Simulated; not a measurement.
# Sm2Co4, HSE06: a self-consistent calculation at fixed positions

Program: an electronic-structure code (development build), plane waves with its own PAW datasets. The cell is a known structure type with other elements put in, at an estimated volume. It was generated, and needn't be a real material.

## Input

Lengths are in Å, energies in eV and positions fractional. Keys for the starting density, mixing and convergence are left out.

```yaml
crystal:
  lattice:
    - [0.0, 3.789534, 3.789534]
    - [3.789534, 0.0, 3.789534]
    - [3.789534, 3.789534, 0.0]
  atoms:
    - { symbol: Sm, position: [0.0, 0.0, 0.0] }
    - { symbol: Sm, position: [0.25, 0.25, 0.25] }
    - { symbol: Co, position: [0.625, 0.625, 0.625] }
    - { symbol: Co, position: [0.125, 0.625, 0.625] }
    - { symbol: Co, position: [0.625, 0.625, 0.125] }
    - { symbol: Co, position: [0.625, 0.125, 0.625] }
kpoints:
  mp_grid: { grid: [3, 3, 3], shift: [0, 0, 0] }
magnetization:
  spin_polarized: false
scf:
  occupations: { method: fermi_dirac }
hamiltonian:
  pseudopotentials: { kind: paw }
  xc: hse06
basis:
  ecutwfc: 420
```

## Result

The hybrid ran on the mesh above. Its free energy and density were then corrected to a 4×4×4 mesh, by adding the change that a PBE run showed between the two meshes.

- Free energy: -36972.7125 eV per cell, -6162.1187 eV per atom (its zero depends on the PAW datasets)
- Valence electrons: 100
- Spin: not polarised

Electrons near each atom are the smooth valence density's integral over a sphere (radii in Å: Sm 1.40, Co 1.39). The spheres may overlap, only waves up to 11 Å⁻¹ are summed, and the values aren't ionic charges.

| Atom | Electrons |
|---|---|
| Sm 1 | 13.88 |
| Sm 2 | 13.88 |
| Co 3 | 16.53 |
| Co 4 | 16.53 |
| Co 5 | 16.53 |
| Co 6 | 16.54 |

Long-wave Fourier components of the smooth valence density, as its integral over the cell times exp(-iG·r), in electrons:

| h k l | d, Å | Re | Im |
|---|---|---|---|
| 0 0 1 | 4.376 | -9.17 | 9.17 |
| 0 1 0 | 4.376 | -9.17 | 9.17 |
| 1 0 0 | 4.376 | -9.17 | 9.17 |
| 1 1 1 | 4.376 | -9.17 | -9.17 |
| 0 1 1 | 3.789 | 0.00 | 0.03 |
| 1 0 1 | 3.789 | 0.00 | -0.03 |
| 0 1 -1 | 2.680 | 15.4 | 0.00 |
| 1 0 -1 | 2.680 | 15.4 | 0.00 |
| 1 1 2 | 2.680 | 15.5 | 0.00 |
| 1 2 1 | 2.680 | 15.4 | 0.00 |
| 1 -1 0 | 2.680 | 15.5 | 0.00 |
| 2 1 1 | 2.680 | 15.4 | 0.00 |
| 0 1 2 | 2.285 | 21.4 | 21.4 |
| 0 2 1 | 2.285 | 21.5 | 21.5 |

This state isn't known to be the ground state.
